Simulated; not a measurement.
# Cl4Rb2I2Pd, PBE: a self-consistent calculation at fixed positions

Program: an electronic-structure code (development build), plane waves with its own PAW datasets. The cell is a known structure type with other elements put in, then strained and with its atoms displaced. It was generated, and needn't be a real material.

## Input

Lengths are in Å, energies in eV and positions fractional. Keys for the starting density, mixing and convergence are left out.

```yaml
crystal:
  lattice:
    - [-4.008026, 4.043585, 4.502517]
    - [3.857378, -4.105096, 4.419435]
    - [4.259782, 4.356851, -4.559849]
  atoms:
    - { symbol: Cl, position: [0.189602, 0.222331, 0.387891] }
    - { symbol: Cl, position: [0.224642, 0.816694, 0.007111] }
    - { symbol: Cl, position: [0.794756, 0.818339, 0.581042] }
    - { symbol: Cl, position: [0.776422, 0.184388, 0.995011] }
    - { symbol: Rb, position: [0.240824, 0.731043, 0.489432] }
    - { symbol: Rb, position: [0.745504, 0.258887, 0.502358] }
    - { symbol: I, position: [0.336545, 0.33765, 0.974865] }
    - { symbol: I, position: [0.66711, 0.619989, 0.98963] }
    - { symbol: Pd, position: [0.997671, 0.000327, 0.985617] }
kpoints:
  mp_grid: { grid: [3, 3, 3], shift: [0.0, 0.5, 0.0] }
magnetization:
  spin_polarized: false
scf:
  occupations: { method: fermi_dirac }
  lower_state_search: "off"
hamiltonian:
  pseudopotentials: { kind: paw }
  xc: pbe
basis:
  ecutwfc: 420
```

## Result

- Free energy: -32860.5563 eV per cell, -3651.1729 eV per atom (its zero depends on the PAW datasets)
- Energy extrapolated to zero smearing: -32860.5542 eV per cell
- Valence electrons: 98
- k-points at the start of the run: 14
- Spin: not polarised

Electrons near each atom are the smooth valence density's integral over a sphere (radii in Å: Cl 1.28, Rb 1.40, I 1.40, Pd 1.40). The spheres may overlap, only waves up to 11 Å⁻¹ are summed, and the values aren't ionic charges.

| Atom | Electrons |
|---|---|
| Cl 1 | 6.17 |
| Cl 2 | 6.21 |
| Cl 3 | 6.17 |
| Cl 4 | 6.22 |
| Rb 5 | 7.43 |
| Rb 6 | 7.42 |
| I 7 | 15.05 |
| I 8 | 15.06 |
| Pd 9 | 17.24 |

Long-wave Fourier components of the smooth valence density, as its integral over the cell times exp(-iG·r), in electrons:

| h k l | d, Å | Re | Im |
|---|---|---|---|
| 0 1 -1 | 6.147 | 4.89 | -2.68 |
| 1 0 -1 | 6.100 | 5.95 | 0.62 |
| 1 0 0 | 6.073 | 7.04 | 0.59 |
| 0 0 1 | 6.013 | 33.0 | 3.29 |
| 0 1 0 | 5.899 | 4.65 | -2.97 |
| 1 -1 0 | 5.659 | 31.8 | -1.92 |
| 1 1 -1 | 4.459 | 14.6 | -3.62 |
| 1 -1 1 | 4.194 | 33.9 | -1.01 |
| 1 -1 -1 | 4.051 | 32.7 | -8.13 |
| 1 1 -2 | 3.640 | 18.7 | 0.70 |
| 0 1 -2 | 3.546 | -6.92 | 1.34 |
| 2 0 -1 | 3.529 | 13.2 | 1.19 |
| 1 1 0 | 3.525 | 16.2 | 0.41 |
| 1 0 -2 | 3.493 | -5.43 | 1.93 |

This state isn't known to be the ground state.
